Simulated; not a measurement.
# C6Os8, r2SCAN: a self-consistent calculation at fixed positions

Program: an electronic-structure code (development build), plane waves with its own PAW datasets. The cell is a known structure type with other elements put in, at an estimated volume. It was generated, and needn't be a real material.

## Input

Lengths are in Å, energies in eV and positions fractional. Keys for the starting density, mixing and convergence are left out.

```yaml
crystal:
  lattice:
    - [0.0, 3.816405, 3.816405]
    - [3.816405, 0.0, 3.816405]
    - [3.816405, 3.816405, 0.0]
  atoms:
    - { symbol: C, position: [0.625, 0.625, 0.625] }
    - { symbol: C, position: [0.125, 0.625, 0.625] }
    - { symbol: C, position: [0.625, 0.625, 0.125] }
    - { symbol: C, position: [0.625, 0.125, 0.625] }
    - { symbol: Os, position: [0.3808, 0.3808, 0.3808] }
    - { symbol: Os, position: [0.3924, 0.8692, 0.8692] }
    - { symbol: Os, position: [0.3808, 0.3808, 0.8576] }
    - { symbol: Os, position: [0.8692, 0.3924, 0.8692] }
    - { symbol: Os, position: [0.8576, 0.3808, 0.3808] }
    - { symbol: Os, position: [0.8692, 0.8692, 0.8692] }
    - { symbol: Os, position: [0.3808, 0.8576, 0.3808] }
    - { symbol: Os, position: [0.8692, 0.8692, 0.3924] }
    - { symbol: C, position: [0.0, 0.0, 0.0] }
    - { symbol: C, position: [0.25, 0.25, 0.25] }
kpoints:
  mp_grid: { grid: [4, 4, 4], shift: [0.0, 0.0, 0.0] }
magnetization:
  spin_polarized: false
scf:
  occupations: { method: methfessel_paxton, width: 0.0167 }
  lower_state_search: "off"
hamiltonian:
  pseudopotentials: { kind: paw }
  xc: r2scan
basis:
  ecutwfc: 500
```

## Result

- Free energy: -92645.3632 eV per cell, -6617.5259 eV per atom (its zero depends on the PAW datasets)
- Energy extrapolated to zero smearing: -92645.3628 eV per cell
- Valence electrons: 152
- k-points at the start of the run: 8
- Spin: not polarised

Electrons near each atom are the smooth valence density's integral over a sphere (radii in Å: C 1.06, Os 1.40). The spheres may overlap, only waves up to 11 Å⁻¹ are summed, and the values aren't ionic charges.

| Atom | Electrons |
|---|---|
| C 1 | 5.64 |
| C 2 | 5.64 |
| C 3 | 5.64 |
| C 4 | 5.64 |
| Os 5 | 17.22 |
| Os 6 | 17.22 |
| Os 7 | 17.22 |
| Os 8 | 17.22 |
| Os 9 | 17.22 |
| Os 10 | 17.22 |
| Os 11 | 17.22 |
| Os 12 | 17.22 |
| C 13 | 5.94 |
| C 14 | 5.94 |

Long-wave Fourier components of the smooth valence density, as its integral over the cell times exp(-iG·r), in electrons:

| h k l | d, Å | Re | Im |
|---|---|---|---|
| 0 0 1 | 4.407 | -4.99 | 4.99 |
| 0 1 0 | 4.407 | -4.99 | 4.99 |
| 1 0 0 | 4.407 | -4.99 | 4.99 |
| 1 1 1 | 4.407 | -4.99 | -4.99 |
| 0 1 -1 | 2.699 | 4.65 | 0.00 |
| 1 0 -1 | 2.699 | 4.65 | 0.00 |
| 1 1 2 | 2.699 | 4.65 | 0.00 |
| 1 2 1 | 2.699 | 4.65 | 0.00 |
| 1 -1 0 | 2.699 | 4.65 | 0.00 |
| 2 1 1 | 2.699 | 4.65 | 0.00 |
| 0 1 2 | 2.301 | 3.60 | 3.60 |
| 0 2 1 | 2.301 | 3.60 | 3.60 |
| 1 0 2 | 2.301 | 3.60 | 3.60 |
| 1 1 -1 | 2.301 | 3.60 | -3.60 |

This state isn't known to be the ground state.
